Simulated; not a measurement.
# K3Te3, r2SCAN: a self-consistent calculation at fixed positions

Program: an electronic-structure code (development build), plane waves with its own PAW datasets. The cell is a slab in vacuum. It was generated, and needn't be a real material.

## Input

Lengths are in Å, energies in eV and positions fractional. Keys for the starting density, mixing and convergence are left out.

```yaml
crystal:
  lattice:
    - [4.7593, 0.0, 0.0]
    - [2.337821, -4.096567, 0.0]
    - [0.0, 0.0, 19.33911]
  atoms:
    - { symbol: K, position: [0.126712, 0.133904, 0.074698] }
    - { symbol: K, position: [0.440397, 0.498095, 0.277718] }
    - { symbol: K, position: [0.752419, 0.851342, 0.47373] }
    - { symbol: Te, position: [0.450462, 0.454012, 0.125316] }
    - { symbol: Te, position: [0.750712, 0.845356, 0.325192] }
    - { symbol: Te, position: [0.083901, 0.195255, 0.526215] }
kpoints:
  mp_grid: { grid: [4, 5, 1], shift: [0.5, 0.5, 0.0] }
magnetization:
  spin_polarized: false
scf:
  occupations: { method: fermi_dirac }
  lower_state_search: "off"
hamiltonian:
  pseudopotentials: { kind: paw }
  xc: r2scan
basis:
  ecutwfc: 500
```

## Result

- Free energy: -25610.2032 eV per cell, -4268.3672 eV per atom (its zero depends on the PAW datasets)
- Energy extrapolated to zero smearing: -25609.9285 eV per cell
- Valence electrons: 75
- k-points at the start of the run: 10
- Spin: not polarised

Electrons near each atom are the smooth valence density's integral over a sphere (radii in Å: K 1.40, Te 1.40). The spheres may overlap, only waves up to 11 Å⁻¹ are summed, and the values aren't ionic charges.

| Atom | Electrons |
|---|---|
| K 1 | 7.98 |
| K 2 | 8.04 |
| K 3 | 8.03 |
| Te 4 | 14.21 |
| Te 5 | 14.18 |
| Te 6 | 14.07 |

Long-wave Fourier components of the smooth valence density, as its integral over the cell times exp(-iG·r), in electrons:

| h k l | d, Å | Re | Im |
|---|---|---|---|
| 0 0 1 | 19.339 | -14.0 | -36.8 |
| 0 0 2 | 9.670 | 10.2 | -9.08 |
| 0 0 3 | 6.446 | -10.2 | -5.74 |
| 0 0 4 | 4.835 | 1.73 | -26.7 |
| 1 0 0 | 4.134 | -2.49 | 1.77 |
| 1 1 0 | 4.097 | -1.65 | 1.80 |
| 0 1 0 | 4.097 | 0.86 | -4.39 |
| 1 0 1 | 4.042 | -7.49 | 1.44 |
| 1 0 -1 | 4.042 | -18.7 | -25.0 |
| 1 1 1 | 4.008 | 29.4 | 0.05 |
| 1 1 -1 | 4.008 | 4.23 | 6.60 |
| 0 1 1 | 4.008 | -7.03 | 1.38 |
| 0 1 -1 | 4.008 | -20.4 | -11.3 |
| 0 0 5 | 3.868 | -36.9 | 11.7 |

This state isn't known to be the ground state.
